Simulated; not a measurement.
# Cu2O6C2H4, LDA +U: a self-consistent calculation at fixed positions

Program: an electronic-structure code (development build), plane waves with its own PAW datasets. The cell is a slab in vacuum. It was generated, and needn't be a real material.

## Input

Lengths are in Å, energies in eV and positions fractional. Keys for the starting density, mixing and convergence are left out.

```yaml
crystal:
  lattice:
    - [3.37663, 0.0, 0.0]
    - [0.026237, -6.100957, 0.0]
    - [0.0, 0.0, 19.201375]
  atoms:
    - { symbol: Cu, position: [0.104769, 0.533703, 0.331405], spin: 1.0 }
    - { symbol: Cu, position: [0.102917, 0.032097, 0.330942], spin: -1.0 }
    - { symbol: O, position: [0.739594, 0.2854, 0.308746] }
    - { symbol: O, position: [0.47489, 0.785937, 0.353336] }
    - { symbol: O, position: [0.14579, 0.585087, 0.229184] }
    - { symbol: O, position: [0.507215, 0.067767, 0.055736] }
    - { symbol: O, position: [0.508565, 0.445603, 0.056464] }
    - { symbol: O, position: [0.155116, 0.962007, 0.229262] }
    - { symbol: C, position: [0.173862, 0.771243, 0.199716] }
    - { symbol: C, position: [0.474882, 0.258349, 0.086466] }
    - { symbol: H, position: [0.23295, 0.764019, 0.144329] }
    - { symbol: H, position: [0.432209, 0.26435, 0.141926] }
    - { symbol: H, position: [0.736545, 0.275568, 0.262294] }
    - { symbol: H, position: [0.925228, 0.755674, 0.023127] }
kpoints:
  mp_grid: { grid: [5, 3, 1], shift: [0.0, 0.5, 0.0] }
magnetization:
  spin_polarized: true
scf:
  occupations: { method: fermi_dirac }
hamiltonian:
  pseudopotentials: { kind: paw }
  xc: lda
  hubbard:
    projectors: all-electron-ortho-atomic
    sites: [{ species: Cu, l: d, u_eff: 2.9 }]
basis:
  ecutwfc: 420
```

## Result

- Free energy: -16976.9789 eV per cell, -1212.6414 eV per atom (its zero depends on the PAW datasets)
- Energy extrapolated to zero smearing: -16976.8889 eV per cell
- Valence electrons: 86
- k-points at the start of the run: 8
- Spin: collinear
- Total spin moment of the cell: about -0.1 μB

Electrons near each atom are the smooth valence density's integral over a sphere (radii in Å: Cu 1.40, O 0.95, C 1.06, H 0.66). The spheres may overlap, only waves up to 11 Å⁻¹ are summed, and the values aren't ionic charges. The spin moments are the program's own, from other spheres that don't overlap.

| Atom | Electrons | Spin moment, μB |
|---|---|---|
| Cu 1 | 18.44 | 0.38 |
| Cu 2 | 18.45 | -0.38 |
| O 3 | 5.84 | 0.00 |
| O 4 | 5.41 | -0.05 |
| O 5 | 5.87 | 0.07 |
| O 6 | 5.72 | 0.16 |
| O 7 | 5.75 | 0.15 |
| O 8 | 5.83 | -0.06 |
| C 9 | 5.35 | 0.00 |
| C 10 | 5.27 | -0.01 |
| H 11 | 0.84 | 0.00 |
| H 12 | 0.87 | 0.02 |
| H 13 | 1.26 | 0.00 |
| H 14 | 0.34 | -0.54 |

Long-wave Fourier components of the smooth valence density, as its integral over the cell times exp(-iG·r), in electrons:

| h k l | d, Å | Re | Im |
|---|---|---|---|
| 0 0 1 | 19.201 | -4.66 | -67.5 |
| 0 0 2 | 9.601 | -29.2 | 22.9 |
| 0 0 3 | 6.401 | 43.3 | 0.80 |
| 0 1 0 | 6.101 | 0.71 | 0.16 |
| 0 1 1 | 5.814 | 2.51 | -6.56 |
| 0 1 -1 | 5.814 | -3.22 | -5.24 |
| 0 1 2 | 5.149 | -4.44 | -6.85 |
| 0 1 -2 | 5.149 | 3.48 | -7.32 |
| 0 0 4 | 4.800 | -9.23 | -42.9 |
| 0 1 3 | 4.416 | -6.74 | -4.67 |
| 0 1 -3 | 4.416 | 5.82 | -4.94 |
| 0 0 5 | 3.840 | -17.8 | 14.4 |
| 0 1 4 | 3.773 | -12.5 | 1.34 |
| 0 1 -4 | 3.773 | 11.9 | -1.32 |

This state isn't known to be the ground state.
